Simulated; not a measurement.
# Ru2CeGa3, PBEsol: a self-consistent calculation at fixed positions

Program: an electronic-structure code (development build), plane waves with its own PAW datasets. The cell is a known structure type with other elements put in, at an estimated volume. It was generated, and needn't be a real material.

## Input

Lengths are in Å, energies in eV and positions fractional. Keys for the starting density, mixing and convergence are left out.

```yaml
crystal:
  lattice:
    - [5.456395, 0.0, 0.0]
    - [-2.728197, 4.72538, 0.0]
    - [0.0, 0.0, 4.301012]
  atoms:
    - { symbol: Ru, position: [0.3333, 0.6667, 0.0] }
    - { symbol: Ru, position: [0.6666, 0.3333, 0.0] }
    - { symbol: Ce, position: [0.0, 0.0, 0.0] }
    - { symbol: Ga, position: [0.5, 0.0, 0.5] }
    - { symbol: Ga, position: [0.5, 0.5, 0.5] }
    - { symbol: Ga, position: [0.0, 0.5, 0.5] }
kpoints:
  mp_grid: { grid: [4, 4, 4], shift: [0.0, 0.0, 0.0] }
magnetization:
  spin_polarized: false
scf:
  occupations: { method: fermi_dirac, width: 0.0264 }
  lower_state_search: "off"
hamiltonian:
  pseudopotentials: { kind: paw }
  xc: pbesol
basis:
  ecutwfc: 420
```

## Result

- Free energy: -29349.5354 eV per cell, -4891.5892 eV per atom (its zero depends on the PAW datasets)
- Energy extrapolated to zero smearing: -29349.5219 eV per cell
- Valence electrons: 83
- k-points at the start of the run: 21
- Spin: not polarised

Electrons near each atom are the smooth valence density's integral over a sphere (radii in Å: Ru 1.40, Ce 1.40, Ga 1.40). The spheres may overlap, only waves up to 11 Å⁻¹ are summed, and the values aren't ionic charges.

| Atom | Electrons |
|---|---|
| Ru 1 | 15.14 |
| Ru 2 | 15.14 |
| Ce 3 | 9.23 |
| Ga 4 | 12.22 |
| Ga 5 | 12.21 |
| Ga 6 | 12.21 |

Long-wave Fourier components of the smooth valence density, as its integral over the cell times exp(-iG·r), in electrons:

| h k l | d, Å | Re | Im |
|---|---|---|---|
| 0 1 0 | 4.725 | -16.1 | 0.00 |
| 1 -1 0 | 4.725 | -16.1 | 0.00 |
| 1 0 0 | 4.725 | -16.1 | 0.00 |
| 0 0 1 | 4.301 | 0.25 | 0.00 |
| 0 1 1 | 3.181 | 4.23 | 0.00 |
| 0 1 -1 | 3.181 | 4.23 | 0.00 |
| 1 0 1 | 3.181 | 4.23 | 0.00 |
| 1 0 -1 | 3.181 | 4.23 | 0.00 |
| 1 -1 1 | 3.181 | 4.23 | 0.00 |
| 1 -1 -1 | 3.181 | 4.23 | 0.00 |
| 1 1 0 | 2.728 | 12.6 | 0.01 |
| 1 -2 0 | 2.728 | 12.6 | 0.01 |
| 2 -1 0 | 2.728 | 12.6 | 0.01 |
| 0 2 0 | 2.363 | 18.7 | 0.00 |

This state isn't known to be the ground state.
